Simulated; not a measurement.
# Rh4Ti4As4, LDA with spin-orbit coupling: a self-consistent calculation at fixed positions

Program: an electronic-structure code (development build), plane waves with its own PAW datasets. The cell matches entry 1008991 of the Crystallography Open Database, at 1.000 times its volume per atom.

## Input

Lengths are in Å, energies in eV and positions fractional. Keys for the starting density, mixing and convergence are left out.

```yaml
crystal:
  lattice:
    - [6.334791, 0.0, 0.0]
    - [0.0, 3.816476, 0.0]
    - [0.0, 0.0, 7.388922]
  atoms:
    - { symbol: Rh, position: [0.855, 0.25, 0.064] }
    - { symbol: Rh, position: [0.645, 0.75, 0.564] }
    - { symbol: Rh, position: [0.355, 0.25, 0.436] }
    - { symbol: Rh, position: [0.145, 0.75, 0.936] }
    - { symbol: Ti, position: [0.972, 0.25, 0.684] }
    - { symbol: Ti, position: [0.528, 0.75, 0.184] }
    - { symbol: Ti, position: [0.472, 0.25, 0.816] }
    - { symbol: Ti, position: [0.028, 0.75, 0.316] }
    - { symbol: As, position: [0.243, 0.25, 0.122] }
    - { symbol: As, position: [0.257, 0.75, 0.622] }
    - { symbol: As, position: [0.743, 0.25, 0.378] }
    - { symbol: As, position: [0.757, 0.75, 0.878] }
kpoints:
  mp_grid: { grid: [3, 5, 3], shift: [0.5, 0.5, 0.5] }
magnetization:
  noncollinear: true
  spin_orbit: true
scf:
  occupations: { method: fermi_dirac, width: 0.014 }
hamiltonian:
  pseudopotentials: { kind: paw_fr }
  xc: lda
basis:
  ecutwfc: 420
```

## Result

- Free energy: -54029.4934 eV per cell, -4502.4578 eV per atom (its zero depends on the PAW datasets)
- Energy extrapolated to zero smearing: -54029.4934 eV per cell
- Valence electrons: 176
- k-points at the start of the run: 12
- Spin: spinor wavefunctions, with every site's spin moment under 0.01 μB

Electrons near each atom are the smooth valence density's integral over a sphere (radii in Å: Rh 1.40, Ti 1.40, As 1.40). The spheres may overlap, only waves up to 11 Å⁻¹ are summed, and the values aren't ionic charges.

| Atom | Electrons |
|---|---|
| Rh 1 | 16.63 |
| Rh 2 | 16.63 |
| Rh 3 | 16.63 |
| Rh 4 | 16.63 |
| Ti 5 | 10.93 |
| Ti 6 | 10.93 |
| Ti 7 | 10.93 |
| Ti 8 | 10.93 |
| As 9 | 14.68 |
| As 10 | 14.68 |
| As 11 | 14.68 |
| As 12 | 14.68 |

Long-wave Fourier components of the smooth valence density, as its integral over the cell times exp(-iG·r), in electrons:

| h k l | d, Å | Re | Im |
|---|---|---|---|
| 1 0 1 | 4.809 | 18.0 | 0.00 |
| 1 0 -1 | 4.809 | 18.0 | 0.00 |
| 0 0 2 | 3.695 | 13.5 | 0.00 |
| 0 1 1 | 3.391 | -19.3 | 0.00 |
| 0 1 -1 | 3.391 | 19.3 | 0.00 |
| 1 0 2 | 3.191 | -12.1 | 0.00 |
| 1 0 -2 | 3.191 | 12.1 | 0.00 |
| 2 0 0 | 3.167 | -24.1 | 0.00 |
| 1 1 1 | 2.990 | 0.19 | 0.00 |
| 1 1 -1 | 2.990 | 0.19 | 0.00 |
| 1 -1 1 | 2.990 | -0.19 | 0.00 |
| 1 -1 -1 | 2.990 | -0.19 | 0.00 |
| 2 0 1 | 2.911 | 4.52 | 0.00 |
| 2 0 -1 | 2.911 | -4.52 | 0.00 |

This state isn't known to be the ground state.
